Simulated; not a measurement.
# Co2Se2, PBEsol with spin-orbit coupling: a self-consistent calculation at fixed positions

Program: an electronic-structure code (development build), plane waves with its own PAW datasets. The cell is a known structure type with other elements put in, at an estimated volume, with no exact symmetry. It was generated, and needn't be a real material.

## Input

Lengths are in Å, energies in eV and positions fractional. Keys for the starting density, mixing and convergence are left out.

```yaml
crystal:
  lattice:
    - [1.830942, 3.17086, -0.001194]
    - [-1.831455, 3.171156, -0.004073]
    - [0.004205, -0.004442, 5.360519]
  atoms:
    - { symbol: Co, position: [0.020411, 0.028447, 0.037176], spin: 2.36, spin_axis: [-0.36979, -0.76199, -0.53163] }
    - { symbol: Co, position: [0.022365, 0.983022, 0.514136], spin: 2.36, spin_axis: [0.46355, 0.7549, -0.46394] }
    - { symbol: Se, position: [0.337035, 0.276694, 0.217928] }
    - { symbol: Se, position: [0.738023, 0.680111, 0.749709] }
kpoints:
  mp_grid: { grid: [6, 6, 4], shift: [0.0, 0.0, 0.0] }
magnetization:
  noncollinear: true
  spin_orbit: true
scf:
  occupations: { method: fermi_dirac }
hamiltonian:
  pseudopotentials: { kind: paw_fr }
  xc: pbesol
basis:
  ecutwfc: 420
```

## Result

The moments were held by a constraint that the input above leaves out: spin_locking {"lock_directions": true}.

- Free energy: -21034.9613 eV per cell, -5258.7403 eV per atom (its zero depends on the PAW datasets)
- Energy extrapolated to zero smearing: -21034.8886 eV per cell
- Valence electrons: 66
- k-points at the start of the run: 144
- Spin: spinor wavefunctions
- Total spin moment of the cell: about (0.5, 0.7, -0.5) μB

Electrons near each atom are the smooth valence density's integral over a sphere (radii in Å: Co 1.39, Se 1.40). The spheres may overlap, only waves up to 11 Å⁻¹ are summed, and the values aren't ionic charges. The spin moments are the program's own, under a smooth weight round each atom that overlaps its neighbours', so an atom can show some of a neighbour's spin and they needn't add up to the total.

| Atom | Electrons | Spin moment (x, y, z), μB |
|---|---|---|
| Co 1 | 17.16 | -0.02, -0.04, -0.03 |
| Co 2 | 16.70 | 0.43, 0.71, -0.43 |
| Se 3 | 15.44 | 0.00, 0.01, -0.01 |
| Se 4 | 15.16 | 0.01, 0.02, -0.01 |

Long-wave Fourier components of the smooth valence density, as the integral over the cell of the density times exp(-iG·r), in electrons:

| h k l | d, Å | Re | Im |
|---|---|---|---|
| 0 0 1 | 5.361 | 2.40 | -1.91 |
| 0 1 0 | 3.172 | 19.0 | -1.85 |
| 1 0 0 | 3.171 | 19.0 | -1.86 |
| 1 1 0 | 3.171 | 7.06 | -2.55 |
| 0 1 -1 | 2.732 | 18.9 | -1.05 |
| 1 1 -1 | 2.731 | -13.0 | 1.08 |
| 1 0 1 | 2.730 | -20.1 | 1.09 |
| 1 0 -1 | 2.729 | 17.5 | -4.28 |
| 1 1 1 | 2.727 | 8.35 | -4.76 |
| 0 1 1 | 2.727 | -20.3 | -9.74 |
| 0 0 2 | 2.680 | 2.99 | -11.5 |
| 0 1 -2 | 2.049 | 26.4 | 5.05 |
| 1 1 -2 | 2.049 | 29.7 | -0.28 |
| 1 0 2 | 2.048 | 19.1 | -8.64 |
